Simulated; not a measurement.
# CrF6Mg, PBE +U: a self-consistent calculation at fixed positions

Program: an electronic-structure code (development build), plane waves with its own PAW datasets. The cell is strained, with displaced atoms. It was generated, and needn't be a real material.

## Input

Lengths are in Å, energies in eV and positions fractional. Keys for the starting density, mixing and convergence are left out.

```yaml
crystal:
  lattice:
    - [5.17798, -0.003351, 0.002335]
    - [-2.591892, 4.486425, -0.001389]
    - [0.003943, -2.990051, 4.451298]
  atoms:
    - { symbol: Cr, position: [0.988967, 0.967288, 0.987627] }
    - { symbol: F, position: [0.258839, 0.934782, 0.796477] }
    - { symbol: F, position: [0.902384, 0.220974, 0.810891] }
    - { symbol: F, position: [0.72459, 0.583406, 0.807698] }
    - { symbol: F, position: [0.705593, 0.097693, 0.24392] }
    - { symbol: F, position: [0.137046, 0.878523, 0.195026] }
    - { symbol: F, position: [0.33106, 0.477461, 0.254853] }
    - { symbol: Mg, position: [0.436817, 0.016871, 0.505325] }
kpoints:
  mp_grid: { grid: [4, 5, 4], shift: [0.5, 0.0, 0.5] }
magnetization:
  spin_polarized: true
scf:
  occupations: { method: fermi_dirac }
hamiltonian:
  pseudopotentials: { kind: paw }
  xc: pbe
  hubbard:
    projectors: all-electron-ortho-atomic
    sites: [{ species: Cr, l: d, u_eff: 4.67 }]
basis:
  ecutwfc: 420
```

## Result

- Free energy: -10150.4162 eV per cell, -1268.8020 eV per atom (its zero depends on the PAW datasets)
- Energy extrapolated to zero smearing: -10150.4155 eV per cell
- Valence electrons: 66
- k-points at the start of the run: 40
- Spin: collinear
- Total spin moment of the cell: about 2.0 μB

Electrons near each atom are the smooth valence density's integral over a sphere (radii in Å: Cr 1.40, F 0.96, Mg 1.40). The spheres may overlap, only waves up to 11 Å⁻¹ are summed, and the values aren't ionic charges. The spin moments are the program's own, from other spheres that don't overlap.

| Atom | Electrons | Spin moment, μB |
|---|---|---|
| Cr 1 | 16.40 | 1.33 |
| F 2 | 6.80 | 0.02 |
| F 3 | 6.65 | -0.04 |
| F 4 | 7.05 | 0.02 |
| F 5 | 6.70 | -0.01 |
| F 6 | 6.84 | 0.00 |
| F 7 | 6.71 | -0.01 |
| Mg 8 | 9.60 | 0.00 |

Eigenvalues of the Hubbard occupation matrices (spin up; spin down):

- Cr 1 3d: 0.29 0.32 0.36 0.96 0.97; 0.11 0.16 0.20 0.25 0.31

Long-wave Fourier components of the smooth valence density, as its integral over the cell times exp(-iG·r), in electrons:

| h k l | d, Å | Re | Im |
|---|---|---|---|
| 0 0 1 | 4.451 | 11.5 | 0.15 |
| 1 -1 0 | 4.252 | 0.67 | -7.08 |
| 0 1 -1 | 4.252 | 4.86 | 4.35 |
| 1 0 0 | 4.250 | 6.52 | -2.99 |
| 1 -1 1 | 3.725 | 23.4 | -0.44 |
| 0 1 0 | 3.723 | 22.3 | 0.47 |
| 1 0 -1 | 3.720 | 26.4 | -0.84 |
| 1 0 1 | 2.678 | 11.2 | 7.75 |
| 0 1 -2 | 2.678 | 8.99 | 3.79 |
| 1 -1 -1 | 2.677 | 7.12 | -1.07 |
| 1 -2 1 | 2.591 | 3.79 | -0.92 |
| 2 -1 0 | 2.589 | 3.09 | 1.04 |
| 1 1 -1 | 2.588 | -3.82 | 4.11 |
| 1 -1 2 | 2.296 | 2.53 | -2.26 |

This state isn't known to be the ground state.
